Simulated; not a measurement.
# LuAu, a composed functional: a self-consistent calculation at fixed positions

Program: an electronic-structure code (development build), plane waves with its own PAW datasets. The cell is a known structure type with other elements put in, at an estimated volume. It was generated, and needn't be a real material.

## Input

Lengths are in Å, energies in eV and positions fractional. Keys for the starting density, mixing and convergence are left out.

```yaml
crystal:
  lattice:
    - [3.457515, 0.0, 0.0]
    - [0.0, 3.457515, 0.0]
    - [0.0, 0.0, 3.457515]
  atoms:
    - { symbol: Lu, position: [0.5, 0.5, 0.5] }
    - { symbol: Au, position: [0.0, 0.0, 0.0] }
kpoints:
  mp_grid: { grid: [3, 3, 3], shift: [0, 0, 0] }
magnetization:
  spin_polarized: false
scf:
  occupations: { method: fermi_dirac, width: 0.0137 }
hamiltonian:
  pseudopotentials: { kind: paw }
  xc: { preset: r2scan0, exx: 0.328 }
basis:
  ecutwfc: 500
```

## Result

The hybrid ran on the mesh above. Its free energy and density were then corrected to a 5×5×5 mesh, by adding the change that an r2SCAN run showed between the two meshes.

- Free energy: -27898.5933 eV per cell, -13949.2967 eV per atom (its zero depends on the PAW datasets)
- Valence electrons: 44
- k-points at the start of the run: 4
- Spin: not polarised

Electrons near each atom are the smooth valence density's integral over a sphere (radii in Å: Lu 1.40, Au 1.40). The spheres may overlap, only waves up to 11 Å⁻¹ are summed, and the values aren't ionic charges.

| Atom | Electrons |
|---|---|
| Lu 1 | 22.84 |
| Au 2 | 18.04 |

Long-wave Fourier components of the smooth valence density, as its integral over the cell times exp(-iG·r), in electrons:

| h k l | d, Å | Re | Im |
|---|---|---|---|
| 0 0 1 | 3.458 | -5.31 | 0.00 |
| 0 1 0 | 3.458 | -5.31 | 0.00 |
| 1 0 0 | 3.458 | -5.31 | 0.00 |
| 0 1 1 | 2.445 | 24.4 | 0.00 |
| 0 1 -1 | 2.445 | 24.4 | 0.00 |
| 1 0 1 | 2.445 | 24.4 | 0.00 |
| 1 0 -1 | 2.445 | 24.4 | 0.00 |
| 1 1 0 | 2.445 | 24.4 | 0.00 |
| 1 -1 0 | 2.445 | 24.4 | 0.00 |
| 1 1 1 | 1.996 | -5.70 | 0.00 |
| 1 1 -1 | 1.996 | -5.70 | 0.00 |
| 1 -1 1 | 1.996 | -5.70 | 0.00 |
| 1 -1 -1 | 1.996 | -5.70 | 0.00 |
| 0 0 2 | 1.729 | 15.9 | 0.00 |

This state isn't known to be the ground state.
